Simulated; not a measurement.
# S4Ru2Co4, PBE: a self-consistent calculation at fixed positions

Program: an electronic-structure code (development build), plane waves with its own PAW datasets. The cell is a slab in vacuum. It was generated, and needn't be a real material.

## Input

Lengths are in Å, energies in eV and positions fractional. Keys for the starting density, mixing and convergence are left out.

```yaml
crystal:
  lattice:
    - [3.517423, 0.0, 0.0]
    - [1.758413, 6.336151, 0.0]
    - [0.0, 0.0, 16.719943]
  atoms:
    - { symbol: S, position: [0.303868, 0.362897, 0.104022] }
    - { symbol: S, position: [0.205694, 0.546943, 0.292612] }
    - { symbol: S, position: [0.588138, 0.824147, 0.157973] }
    - { symbol: S, position: [0.473318, 0.941855, 0.363633] }
    - { symbol: Ru, position: [0.005272, 0.015561, 0.027275] }
    - { symbol: Ru, position: [0.918784, 0.155498, 0.221644] }
    - { symbol: Co, position: [0.193415, 0.630306, 0.17635] }
    - { symbol: Co, position: [0.135753, 0.7526, 0.371146] }
    - { symbol: Co, position: [0.675602, 0.607459, 0.083193] }
    - { symbol: Co, position: [0.699517, 0.699845, 0.27807] }
kpoints:
  mp_grid: { grid: [5, 3, 1], shift: [0.5, 0.0, 0.0] }
magnetization:
  spin_polarized: false
scf:
  occupations: { method: fermi_dirac }
  lower_state_search: "off"
hamiltonian:
  pseudopotentials: { kind: paw }
  xc: pbe
basis:
  ecutwfc: 420
```

## Result

- Free energy: -35859.9403 eV per cell, -3585.9940 eV per atom (its zero depends on the PAW datasets)
- Energy extrapolated to zero smearing: -35859.6561 eV per cell
- Valence electrons: 124
- k-points at the start of the run: 8
- Spin: not polarised

Electrons near each atom are the smooth valence density's integral over a sphere (radii in Å: S 1.32, Ru 1.40, Co 1.39). The spheres may overlap, only waves up to 11 Å⁻¹ are summed, and the values aren't ionic charges.

| Atom | Electrons |
|---|---|
| S 1 | 5.40 |
| S 2 | 6.85 |
| S 3 | 6.15 |
| S 4 | 5.72 |
| Ru 5 | 14.50 |
| Ru 6 | 14.53 |
| Co 7 | 17.96 |
| Co 8 | 17.81 |
| Co 9 | 17.27 |
| Co 10 | 18.20 |

Long-wave Fourier components of the smooth valence density, as its integral over the cell times exp(-iG·r), in electrons:

| h k l | d, Å | Re | Im |
|---|---|---|---|
| 0 0 1 | 16.720 | 28.2 | -88.7 |
| 0 0 2 | 8.360 | -23.7 | -17.5 |
| 0 1 0 | 6.336 | -6.79 | 42.8 |
| 0 1 1 | 5.925 | 30.6 | 6.04 |
| 0 1 -1 | 5.925 | -36.0 | -16.5 |
| 0 0 3 | 5.573 | 10.1 | -8.82 |
| 0 1 2 | 5.050 | 2.49 | 2.06 |
| 0 1 -2 | 5.050 | 20.8 | -23.9 |
| 0 1 3 | 4.185 | 24.8 | 14.1 |
| 0 1 -3 | 4.185 | 3.81 | 8.62 |
| 0 0 4 | 4.180 | -3.86 | -12.8 |
| 0 1 4 | 3.489 | 24.6 | -14.8 |
| 0 1 -4 | 3.489 | 3.23 | -22.6 |
| 1 0 0 | 3.389 | 17.2 | 2.03 |

This state isn't known to be the ground state.
